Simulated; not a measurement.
# Hg3P2S8K2, r2SCAN: a self-consistent calculation at fixed positions

Program: an electronic-structure code (development build), plane waves with its own PAW datasets. The cell is a known structure type with other elements put in, at an estimated volume. It was generated, and needn't be a real material.

## Input

Lengths are in Å, energies in eV and positions fractional. Keys for the starting density, mixing and convergence are left out.

```yaml
crystal:
  lattice:
    - [4.731917, 4.123339, 0.0]
    - [4.731917, -4.123339, 0.0]
    - [0.770586, 0.0, -9.500694]
  atoms:
    - { symbol: Hg, position: [0.63938, 0.36062, 0.5] }
    - { symbol: Hg, position: [0.15704, 0.84296, 0.5] }
    - { symbol: Hg, position: [0.47977, 0.52023, 0.0] }
    - { symbol: P, position: [0.10308, 0.42846, 0.27003] }
    - { symbol: P, position: [0.57154, 0.89692, 0.72997] }
    - { symbol: S, position: [0.226, 0.2706, 0.4598] }
    - { symbol: S, position: [0.7294, 0.774, 0.5402] }
    - { symbol: S, position: [0.248, 0.2766, 0.0777] }
    - { symbol: S, position: [0.7234, 0.752, 0.9223] }
    - { symbol: S, position: [0.7606, 0.3964, 0.2591] }
    - { symbol: S, position: [0.6036, 0.2394, 0.7409] }
    - { symbol: S, position: [0.1622, 0.7646, 0.2555] }
    - { symbol: S, position: [0.2354, 0.8378, 0.7445] }
    - { symbol: K, position: [0.6326, 0.936, 0.2286] }
    - { symbol: K, position: [0.064, 0.3674, 0.7714] }
kpoints:
  mp_grid: { grid: [3, 3, 2], shift: [0.0, 0.0, 0.0] }
magnetization:
  spin_polarized: false
scf:
  occupations: { method: methfessel_paxton, width: 0.2541 }
  lower_state_search: "off"
hamiltonian:
  pseudopotentials: { kind: paw }
  xc: r2scan
basis:
  ecutwfc: 500
```

## Result

- Free energy: -53339.1045 eV per cell, -3555.9403 eV per atom (its zero depends on the PAW datasets)
- Energy extrapolated to zero smearing: -53339.0934 eV per cell
- Valence electrons: 136
- k-points at the start of the run: 8
- Spin: not polarised

Electrons near each atom are the smooth valence density's integral over a sphere (radii in Å: Hg 1.40, P 1.39, S 1.32, K 1.40). The spheres may overlap, only waves up to 11 Å⁻¹ are summed, and the values aren't ionic charges.

| Atom | Electrons |
|---|---|
| Hg 1 | 18.67 |
| Hg 2 | 18.63 |
| Hg 3 | 18.73 |
| P 4 | 4.90 |
| P 5 | 4.90 |
| S 6 | 5.38 |
| S 7 | 5.38 |
| S 8 | 5.42 |
| S 9 | 5.42 |
| S 10 | 5.41 |
| S 11 | 5.41 |
| S 12 | 5.38 |
| S 13 | 5.38 |
| K 14 | 7.84 |
| K 15 | 7.84 |

Long-wave Fourier components of the smooth valence density, as its integral over the cell times exp(-iG·r), in electrons:

| h k l | d, Å | Re | Im |
|---|---|---|---|
| 0 0 1 | 9.501 | -19.8 | 0.00 |
| 0 1 0 | 6.209 | -18.8 | 2.70 |
| 1 0 0 | 6.209 | -18.8 | -2.70 |
| 0 1 1 | 5.329 | -15.2 | 2.02 |
| 1 0 1 | 5.329 | -15.2 | -2.02 |
| 0 1 -1 | 5.075 | -15.8 | -0.18 |
| 1 0 -1 | 5.075 | -15.8 | 0.18 |
| 0 0 2 | 4.750 | 24.8 | 0.00 |
| 1 1 0 | 4.716 | 25.5 | 0.00 |
| 1 1 1 | 4.367 | -12.4 | 0.00 |
| 1 -1 0 | 4.123 | 3.22 | -15.4 |
| 1 1 -1 | 4.095 | -19.6 | 0.00 |
| 0 1 2 | 3.873 | -17.2 | -0.45 |
| 1 0 2 | 3.873 | -17.2 | 0.45 |

This state isn't known to be the ground state.
